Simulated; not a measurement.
# Ba2Na2O6B2, PBE: a self-consistent calculation at fixed positions

Program: an electronic-structure code (development build), plane waves with its own PAW datasets. The cell is strained, with displaced atoms. It was generated, and needn't be a real material.

## Input

Lengths are in Å, energies in eV and positions fractional. Keys for the starting density, mixing and convergence are left out.

```yaml
crystal:
  lattice:
    - [4.856827, 2.823421, -0.000389]
    - [4.856291, -2.822498, 0.00021]
    - [0.965869, 0.00075, -6.20301]
  atoms:
    - { symbol: Ba, position: [0.659648, 0.673225, 0.272836] }
    - { symbol: Ba, position: [0.328608, 0.336671, 0.739922] }
    - { symbol: Na, position: [0.008906, 0.997415, 0.994964] }
    - { symbol: Na, position: [0.997053, 0.000836, 0.505373] }
    - { symbol: O, position: [0.784088, 0.79359, 0.829821] }
    - { symbol: O, position: [0.199524, 0.209485, 0.184378] }
    - { symbol: O, position: [0.808947, 0.393118, 0.711034] }
    - { symbol: O, position: [0.612107, 0.181075, 0.286886] }
    - { symbol: O, position: [0.184193, 0.603668, 0.301509] }
    - { symbol: O, position: [0.389564, 0.827673, 0.70625] }
    - { symbol: B, position: [0.676672, 0.663891, 0.736182] }
    - { symbol: B, position: [0.333291, 0.339621, 0.259693] }
kpoints:
  mp_grid: { grid: [4, 4, 3], shift: [0.5, 0.5, 0.0] }
magnetization:
  spin_polarized: false
scf:
  occupations: { method: fermi_dirac }
  lower_state_search: "off"
hamiltonian:
  pseudopotentials: { kind: paw }
  xc: pbe
basis:
  ecutwfc: 420
```

## Result

- Free energy: -18603.3945 eV per cell, -1550.2829 eV per atom (its zero depends on the PAW datasets)
- Energy extrapolated to zero smearing: -18603.3945 eV per cell
- Valence electrons: 80
- k-points at the start of the run: 24
- Spin: not polarised

Electrons near each atom are the smooth valence density's integral over a sphere (radii in Å: Ba 1.40, Na 1.40, O 0.95, B 1.15). The spheres may overlap, only waves up to 11 Å⁻¹ are summed, and the values aren't ionic charges.

| Atom | Electrons |
|---|---|
| Ba 1 | 7.38 |
| Ba 2 | 7.38 |
| Na 3 | 8.30 |
| Na 4 | 8.37 |
| O 5 | 5.84 |
| O 6 | 5.79 |
| O 7 | 5.87 |
| O 8 | 5.83 |
| O 9 | 5.88 |
| O 10 | 5.80 |
| B 11 | 5.38 |
| B 12 | 5.34 |

Long-wave Fourier components of the smooth valence density, as its integral over the cell times exp(-iG·r), in electrons:

| h k l | d, Å | Re | Im |
|---|---|---|---|
| 0 0 1 | 6.203 | -2.94 | 0.40 |
| 1 0 0 | 4.867 | 5.90 | -0.20 |
| 0 1 0 | 4.866 | 6.34 | 0.04 |
| 1 1 0 | 4.799 | 3.18 | -0.59 |
| 1 1 1 | 4.114 | 3.79 | 0.17 |
| 1 0 1 | 3.983 | -3.02 | 0.24 |
| 0 1 1 | 3.982 | -2.82 | 0.18 |
| 0 1 -1 | 3.692 | 9.04 | -0.68 |
| 1 0 -1 | 3.691 | 8.73 | -0.13 |
| 1 1 -1 | 3.541 | -13.7 | -0.43 |
| 0 0 2 | 3.102 | -18.0 | 1.28 |
| 1 -1 0 | 2.823 | 14.1 | 0.32 |
| 1 1 2 | 2.809 | 6.43 | -0.34 |
| 2 1 0 | 2.784 | 16.3 | -0.17 |

This state isn't known to be the ground state.
